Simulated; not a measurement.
# Au8Sn7InCa8, PBE: a self-consistent calculation at fixed positions

Program: an electronic-structure code (development build), plane waves with its own PAW datasets. The cell is a crystal's, with a point defect. It was generated, and needn't be a real material.

## Input

Lengths are in Å, energies in eV and positions fractional. Keys for the starting density, mixing and convergence are left out.

```yaml
crystal:
  lattice:
    - [-4.857009, 7.024478, 7.904198]
    - [6.780094, -3.713649, 3.843279]
    - [2.387486, 3.661613, -4.11225]
  atoms:
    - { symbol: Au, position: [0.45084, 0.323994, 0.874229] }
    - { symbol: Au, position: [0.440086, 0.838915, 0.356483] }
    - { symbol: Au, position: [0.955897, 0.341987, 0.887714] }
    - { symbol: Au, position: [0.947966, 0.830518, 0.361587] }
    - { symbol: Au, position: [0.231789, 0.349269, 0.442] }
    - { symbol: Au, position: [0.24222, 0.860767, 0.955174] }
    - { symbol: Au, position: [0.729074, 0.343844, 0.412838] }
    - { symbol: Au, position: [0.728827, 0.823455, 0.93595] }
    - { symbol: Sn, position: [0.159721, 0.000517, 0.29121] }
    - { symbol: Sn, position: [0.142143, 0.487221, 0.780964] }
    - { symbol: Sn, position: [0.648298, 0.00269, 0.326806] }
    - { symbol: In, position: [0.665991, 0.500073, 0.759661] }
    - { symbol: Sn, position: [0.349569, 0.019578, 0.690004] }
    - { symbol: Sn, position: [0.348856, 0.510013, 0.182529] }
    - { symbol: Sn, position: [0.855919, 0.002502, 0.686669] }
    - { symbol: Sn, position: [0.856584, 0.512371, 0.171552] }
    - { symbol: Ca, position: [0.160662, 0.155663, 0.846591] }
    - { symbol: Ca, position: [0.174094, 0.650495, 0.356522] }
    - { symbol: Ca, position: [0.656305, 0.147407, 0.853547] }
    - { symbol: Ca, position: [0.639097, 0.633652, 0.326712] }
    - { symbol: Ca, position: [0.463639, 0.211043, 0.334371] }
    - { symbol: Ca, position: [0.453492, 0.708559, 0.802094] }
    - { symbol: Ca, position: [0.947727, 0.2105, 0.305893] }
    - { symbol: Ca, position: [0.937415, 0.706993, 0.811183] }
kpoints:
  mp_grid: { grid: [2, 3, 4], shift: [0.5, 0.0, 0.0] }
magnetization:
  spin_polarized: false
scf:
  occupations: { method: fermi_dirac }
  lower_state_search: "off"
hamiltonian:
  pseudopotentials: { kind: paw }
  xc: pbe
basis:
  ecutwfc: 420
```

## Result

- Free energy: -167509.1949 eV per cell, -6979.5498 eV per atom (its zero depends on the PAW datasets)
- Energy extrapolated to zero smearing: -167509.0538 eV per cell
- Valence electrons: 343
- k-points at the start of the run: 12
- Spin: not polarised

Electrons near each atom are the smooth valence density's integral over a sphere (radii in Å: Au 1.40, Sn 1.40, In 1.40, Ca 1.40). The spheres may overlap, only waves up to 11 Å⁻¹ are summed, and the values aren't ionic charges.

| Atom | Electrons |
|---|---|
| Au 1 | 18.07 |
| Au 2 | 18.09 |
| Au 3 | 18.07 |
| Au 4 | 18.03 |
| Au 5 | 17.99 |
| Au 6 | 17.97 |
| Au 7 | 18.04 |
| Au 8 | 17.98 |
| Sn 9 | 12.53 |
| Sn 10 | 12.55 |
| Sn 11 | 12.55 |
| In 12 | 11.85 |
| Sn 13 | 12.69 |
| Sn 14 | 12.57 |
| Sn 15 | 12.49 |
| Sn 16 | 12.60 |
| Ca 17 | 8.58 |
| Ca 18 | 8.59 |
| Ca 19 | 8.55 |
| Ca 20 | 8.55 |
| Ca 21 | 8.57 |
| Ca 22 | 8.49 |
| Ca 23 | 8.51 |
| Ca 24 | 8.53 |

Long-wave Fourier components of the smooth valence density, as its integral over the cell times exp(-iG·r), in electrons:

| h k l | d, Å | Re | Im |
|---|---|---|---|
| 1 0 0 | 10.396 | -1.60 | -1.99 |
| 1 -1 0 | 7.763 | -1.50 | -4.15 |
| 0 1 0 | 7.730 | -0.88 | -1.78 |
| 1 0 -1 | 5.721 | 4.74 | -1.50 |
| 0 1 -1 | 5.436 | -27.5 | 12.5 |
| 0 0 1 | 5.409 | 0.31 | -4.95 |
| 2 -1 0 | 5.349 | 6.55 | 5.47 |
| 1 1 0 | 5.316 | -6.68 | -4.16 |
| 2 0 0 | 5.198 | -26.8 | 16.5 |
| 1 1 -1 | 5.025 | -2.52 | 2.98 |
| 2 0 -1 | 4.692 | 1.64 | 5.65 |
| 1 -1 1 | 4.633 | -0.46 | 3.71 |
| 1 -1 -1 | 4.265 | 0.79 | -8.43 |
| 1 0 1 | 4.213 | 2.70 | 1.91 |

This state isn't known to be the ground state.
